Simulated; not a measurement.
# MnBr3Rb, PBE +U: a self-consistent calculation at fixed positions

Program: an electronic-structure code (development build), plane waves with its own PAW datasets. The cell is a known structure type with other elements put in, at an estimated volume. It was generated, and needn't be a real material.

## Input

Lengths are in Å, energies in eV and positions fractional. Keys for the starting density, mixing and convergence are left out.

```yaml
crystal:
  lattice:
    - [5.38972363, 0.0, 0.0]
    - [0.0, 5.38972363, 0.0]
    - [0.0, 0.0, 5.38972363]
  atoms:
    - { symbol: Mn, position: [0.0, 0.0, 0.0], spin: 5.0 }
    - { symbol: Br, position: [0.5, 0.0, 0.0] }
    - { symbol: Br, position: [0.0, 0.5, 0.0] }
    - { symbol: Br, position: [0.0, 0.0, 0.5] }
    - { symbol: Rb, position: [0.5, 0.5, 0.5] }
kpoints:
  mp_grid: { grid: [4, 4, 4], shift: [0.0, 0.0, 0.0] }
magnetization:
  spin_polarized: true
scf:
  occupations: { method: gaussian, width: 0.0419 }
hamiltonian:
  pseudopotentials: { kind: paw }
  xc: pbe
  hubbard:
    projectors: all-electron-ortho-atomic
    sites: [{ species: Mn, l: d, u_eff: 2.25 }]
basis:
  ecutwfc: 420
```

## Result

- Free energy: -15521.1807 eV per cell, -3104.2361 eV per atom (its zero depends on the PAW datasets)
- Energy extrapolated to zero smearing: -15521.1807 eV per cell
- Valence electrons: 45
- k-points at the start of the run: 10
- Spin: collinear
- Total spin moment of the cell: about 5.0 μB

Electrons near each atom are the smooth valence density's integral over a sphere (radii in Å: Mn 1.40, Br 1.40, Rb 1.40). The spheres may overlap, only waves up to 11 Å⁻¹ are summed, and the values aren't ionic charges. The spin moments are the program's own, from other spheres that don't overlap.

| Atom | Electrons | Spin moment, μB |
|---|---|---|
| Mn 1 | 13.76 | 4.53 |
| Br 2 | 6.13 | 0.04 |
| Br 3 | 6.13 | 0.04 |
| Br 4 | 6.13 | 0.04 |
| Rb 5 | 7.42 | 0.00 |

Eigenvalues of the Hubbard occupation matrices (spin up; spin down):

- Mn 1 3d: 0.99 0.99 1.00 1.00 1.00; 0.03 0.03 0.03 0.10 0.10

Long-wave Fourier components of the smooth valence density, as its integral over the cell times exp(-iG·r), in electrons:

| h k l | d, Å | Re | Im |
|---|---|---|---|
| 0 0 1 | 5.390 | 11.6 | 0.00 |
| 0 1 0 | 5.390 | 11.6 | 0.00 |
| 1 0 0 | 5.390 | 11.6 | 0.00 |
| 0 1 1 | 3.811 | 12.7 | 0.00 |
| 0 1 -1 | 3.811 | 12.7 | 0.00 |
| 1 0 1 | 3.811 | 12.7 | 0.00 |
| 1 0 -1 | 3.811 | 12.7 | 0.00 |
| 1 1 0 | 3.811 | 12.7 | 0.00 |
| 1 -1 0 | 3.811 | 12.7 | 0.00 |
| 1 1 1 | 3.112 | -3.11 | 0.00 |
| 1 1 -1 | 3.112 | -3.11 | 0.00 |
| 1 -1 1 | 3.112 | -3.11 | 0.00 |
| 1 -1 -1 | 3.112 | -3.11 | 0.00 |
| 0 0 2 | 2.695 | 20.0 | 0.00 |

This state isn't known to be the ground state.
